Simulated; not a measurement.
# Mo4Se8Ga, a composed functional: a self-consistent calculation at fixed positions

Program: an electronic-structure code (development build), plane waves with its own PAW datasets. The cell is strained, with displaced atoms. It was generated, and needn't be a real material.

## Input

Lengths are in Å, energies in eV and positions fractional. Keys for the starting density, mixing and convergence are left out.

```yaml
crystal:
  lattice:
    - [3.824468, 2.102515, 5.971423]
    - [-3.775202, 2.120997, 5.934195]
    - [0.040639, -4.258385, 5.965315]
  atoms:
    - { symbol: Mo, position: [0.416474, 0.438731, 0.399196] }
    - { symbol: Mo, position: [0.416309, 0.783913, 0.394709] }
    - { symbol: Mo, position: [0.416244, 0.414653, 0.78985] }
    - { symbol: Mo, position: [0.809407, 0.405839, 0.355533] }
    - { symbol: Se, position: [0.629623, 0.643283, 0.645239] }
    - { symbol: Se, position: [0.652322, 0.085902, 0.636239] }
    - { symbol: Se, position: [0.625596, 0.626674, 0.123256] }
    - { symbol: Se, position: [0.091745, 0.61911, 0.64799] }
    - { symbol: Se, position: [0.149467, 0.135528, 0.123454] }
    - { symbol: Se, position: [0.142228, 0.602423, 0.140685] }
    - { symbol: Se, position: [0.168103, 0.154762, 0.563543] }
    - { symbol: Se, position: [0.617026, 0.134069, 0.123454] }
    - { symbol: Ga, position: [0.014592, 0.984921, 0.991308] }
kpoints:
  mp_grid: { grid: [3, 3, 3], shift: [0.5, 0.0, 0.5] }
magnetization:
  spin_polarized: false
scf:
  occupations: { method: gaussian, width: 0.0106 }
hamiltonian:
  pseudopotentials: { kind: paw }
  xc: { exchange: b88, correlation: pbe }
basis:
  ecutwfc: 420
```

## Result

- Free energy: -67524.1932 eV per cell, -5194.1687 eV per atom (its zero depends on the PAW datasets)
- Energy extrapolated to zero smearing: -67524.1926 eV per cell
- Valence electrons: 197
- k-points at the start of the run: 14
- Spin: not polarised

Electrons near each atom are the smooth valence density's integral over a sphere (radii in Å: Mo 1.40, Se 1.40, Ga 1.40). The spheres may overlap, only waves up to 11 Å⁻¹ are summed, and the values aren't ionic charges.

| Atom | Electrons |
|---|---|
| Mo 1 | 13.13 |
| Mo 2 | 12.83 |
| Mo 3 | 12.63 |
| Mo 4 | 12.77 |
| Se 5 | 15.14 |
| Se 6 | 15.00 |
| Se 7 | 15.99 |
| Se 8 | 15.13 |
| Se 9 | 15.00 |
| Se 10 | 15.03 |
| Se 11 | 14.92 |
| Se 12 | 14.96 |
| Ga 13 | 12.08 |

Long-wave Fourier components of the smooth valence density, as the integral over the cell of the density times exp(-iG·r), in electrons:

| h k l | d, Å | Re | Im |
|---|---|---|---|
| 1 0 0 | 6.132 | -17.3 | -8.99 |
| 0 1 0 | 6.121 | -18.6 | -5.36 |
| 0 0 1 | 6.008 | -11.9 | -13.4 |
| 1 1 1 | 5.957 | -15.0 | 5.58 |
| 1 0 1 | 5.304 | 15.2 | 0.74 |
| 0 1 1 | 5.247 | 14.0 | 1.55 |
| 1 1 0 | 5.177 | 13.4 | -1.52 |
| 1 -1 0 | 3.800 | 16.1 | 4.65 |
| 0 1 -1 | 3.715 | 16.8 | -3.43 |
| 1 0 -1 | 3.699 | 15.8 | 0.99 |
| 2 1 1 | 3.695 | 18.0 | -6.04 |
| 1 2 1 | 3.671 | 19.3 | 4.79 |
| 1 1 2 | 3.664 | 15.9 | 8.64 |
| 1 -1 1 | 3.223 | 9.61 | 3.48 |

This state isn't known to be the ground state.
